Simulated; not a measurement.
# Te4K4Na4, PBE: a self-consistent calculation at fixed positions

Program: an electronic-structure code (development build), plane waves with its own PAW datasets. The cell matches entry 7222984 of the Crystallography Open Database, at 0.973 times its volume per atom.

## Input

Lengths are in Å, energies in eV and positions fractional. Keys for the starting density, mixing and convergence are left out.

```yaml
crystal:
  lattice:
    - [8.44234, 0.0, 0.0]
    - [0.0, 5.086606, 0.0]
    - [0.0, 0.0, 9.179472]
  atoms:
    - { symbol: Te, position: [0.2886, 0.25, 0.8934] }
    - { symbol: Te, position: [0.2114, 0.75, 0.3934] }
    - { symbol: Te, position: [0.7886, 0.25, 0.6066] }
    - { symbol: Te, position: [0.7114, 0.75, 0.1066] }
    - { symbol: K, position: [0.0133, 0.25, 0.1847] }
    - { symbol: K, position: [0.4867, 0.75, 0.6847] }
    - { symbol: K, position: [0.5133, 0.25, 0.3153] }
    - { symbol: K, position: [0.9867, 0.75, 0.8153] }
    - { symbol: Na, position: [0.147, 0.25, 0.5751] }
    - { symbol: Na, position: [0.353, 0.75, 0.0751] }
    - { symbol: Na, position: [0.647, 0.25, 0.9249] }
    - { symbol: Na, position: [0.853, 0.75, 0.4249] }
kpoints:
  mp_grid: { grid: [2, 4, 2], shift: [0.5, 0.5, 0.5] }
magnetization:
  spin_polarized: false
scf:
  occupations: { method: gaussian, width: 0.1771 }
  lower_state_search: "off"
hamiltonian:
  pseudopotentials: { kind: paw }
  xc: pbe
basis:
  ecutwfc: 420
```

## Result

- Free energy: -40028.6643 eV per cell, -3335.7220 eV per atom (its zero depends on the PAW datasets)
- Energy extrapolated to zero smearing: -40028.6643 eV per cell
- Valence electrons: 136
- k-points at the start of the run: 2
- Spin: not polarised

Electrons near each atom are the smooth valence density's integral over a sphere (radii in Å: Te 1.40, K 1.40, Na 1.40). The spheres may overlap, only waves up to 11 Å⁻¹ are summed, and the values aren't ionic charges.

| Atom | Electrons |
|---|---|
| Te 1 | 14.18 |
| Te 2 | 14.18 |
| Te 3 | 14.18 |
| Te 4 | 14.18 |
| K 5 | 7.83 |
| K 6 | 7.83 |
| K 7 | 7.83 |
| K 8 | 7.83 |
| Na 9 | 8.29 |
| Na 10 | 8.29 |
| Na 11 | 8.29 |
| Na 12 | 8.29 |

Long-wave Fourier components of the smooth valence density, as its integral over the cell times exp(-iG·r), in electrons:

| h k l | d, Å | Re | Im |
|---|---|---|---|
| 1 0 1 | 6.214 | -16.2 | 0.00 |
| 1 0 -1 | 6.214 | -16.2 | 0.00 |
| 0 0 2 | 4.590 | 11.2 | 0.00 |
| 0 1 1 | 4.449 | 20.5 | 0.00 |
| 0 1 -1 | 4.449 | -20.5 | 0.00 |
| 2 0 0 | 4.221 | -25.7 | 0.00 |
| 1 0 2 | 4.032 | 24.1 | 0.00 |
| 1 0 -2 | 4.032 | -24.1 | 0.00 |
| 1 1 1 | 3.936 | -15.4 | 0.00 |
| 1 1 -1 | 3.936 | -15.4 | 0.00 |
| 1 -1 1 | 3.936 | 15.4 | 0.00 |
| 1 -1 -1 | 3.936 | 15.4 | 0.00 |
| 2 0 1 | 3.835 | -4.26 | 0.00 |
| 2 0 -1 | 3.835 | 4.26 | 0.00 |

This state isn't known to be the ground state.
